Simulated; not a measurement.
# Mo2Cl2F10, PBE: a self-consistent calculation at fixed positions

Program: an electronic-structure code (development build), plane waves with its own PAW datasets. The cell is a known structure type with other elements put in, then strained and with its atoms displaced. It was generated, and needn't be a real material.

## Input

Lengths are in Å, energies in eV and positions fractional. Keys for the starting density, mixing and convergence are left out.

```yaml
crystal:
  lattice:
    - [4.026295, 3.982627, 0.033792]
    - [4.090341, -4.048374, -0.000577]
    - [3.764155, -0.061285, -7.045694]
  atoms:
    - { symbol: Mo, position: [0.733909, 0.272131, 0.499526] }
    - { symbol: Mo, position: [0.247923, 0.741285, 0.993287] }
    - { symbol: Cl, position: [0.850756, 0.611801, 0.786655] }
    - { symbol: Cl, position: [0.603049, 0.805067, 0.282163] }
    - { symbol: F, position: [0.055221, 0.420983, 0.277078] }
    - { symbol: F, position: [0.41756, 0.088824, 0.782712] }
    - { symbol: F, position: [0.945233, 0.883328, 0.582912] }
    - { symbol: F, position: [0.867612, 0.912739, 0.087181] }
    - { symbol: F, position: [0.068542, 0.54351, 0.867291] }
    - { symbol: F, position: [0.545915, 0.094405, 0.357771] }
    - { symbol: F, position: [0.809155, 0.38111, 0.70347] }
    - { symbol: F, position: [0.393172, 0.759858, 0.238272] }
    - { symbol: F, position: [0.528925, 0.545886, 0.956501] }
    - { symbol: F, position: [0.559399, 0.556037, 0.439782] }
kpoints:
  mp_grid: { grid: [4, 4, 3], shift: [0.5, 0.0, 0.0] }
magnetization:
  spin_polarized: false
scf:
  occupations: { method: fermi_dirac }
  lower_state_search: "off"
hamiltonian:
  pseudopotentials: { kind: paw }
  xc: pbe
total_charge: -1
basis:
  ecutwfc: 420
```

## Result

- Free energy: -20118.4987 eV per cell, -1437.0356 eV per atom (its zero depends on the PAW datasets)
- Energy extrapolated to zero smearing: -20118.2502 eV per cell
- Valence electrons: 113
- k-points at the start of the run: 24
- Spin: not polarised

Electrons near each atom are the smooth valence density's integral over a sphere (radii in Å: Mo 1.40, Cl 1.28, F 0.96). The spheres may overlap, only waves up to 11 Å⁻¹ are summed, and the values aren't ionic charges.

| Atom | Electrons |
|---|---|
| Mo 1 | 12.74 |
| Mo 2 | 12.61 |
| Cl 3 | 7.72 |
| Cl 4 | 9.32 |
| F 5 | 6.71 |
| F 6 | 6.69 |
| F 7 | 6.72 |
| F 8 | 6.79 |
| F 9 | 6.87 |
| F 10 | 6.70 |
| F 11 | 6.80 |
| F 12 | 7.08 |
| F 13 | 6.79 |
| F 14 | 7.05 |

Long-wave Fourier components of the smooth valence density, as its integral over the cell times exp(-iG·r), in electrons:

| h k l | d, Å | Re | Im |
|---|---|---|---|
| 0 0 1 | 7.061 | -0.57 | -0.83 |
| 0 1 0 | 5.377 | -11.5 | 13.8 |
| 1 0 0 | 5.323 | -6.41 | 13.8 |
| 0 1 1 | 5.279 | 3.27 | 17.4 |
| 1 0 1 | 5.185 | 1.34 | -12.5 |
| 1 1 1 | 4.054 | -3.37 | 2.74 |
| 1 -1 0 | 4.015 | -22.0 | -2.30 |
| 0 1 -1 | 3.691 | -10.8 | 28.5 |
| 1 0 -1 | 3.689 | 7.97 | -33.0 |
| 0 1 2 | 3.597 | 1.59 | -9.69 |
| 1 1 0 | 3.587 | 9.52 | -0.79 |
| 1 0 2 | 3.553 | 5.53 | -12.6 |
| 0 0 2 | 3.530 | 2.02 | 12.8 |
| 1 -1 -1 | 3.503 | -22.1 | 7.84 |

This state isn't known to be the ground state.
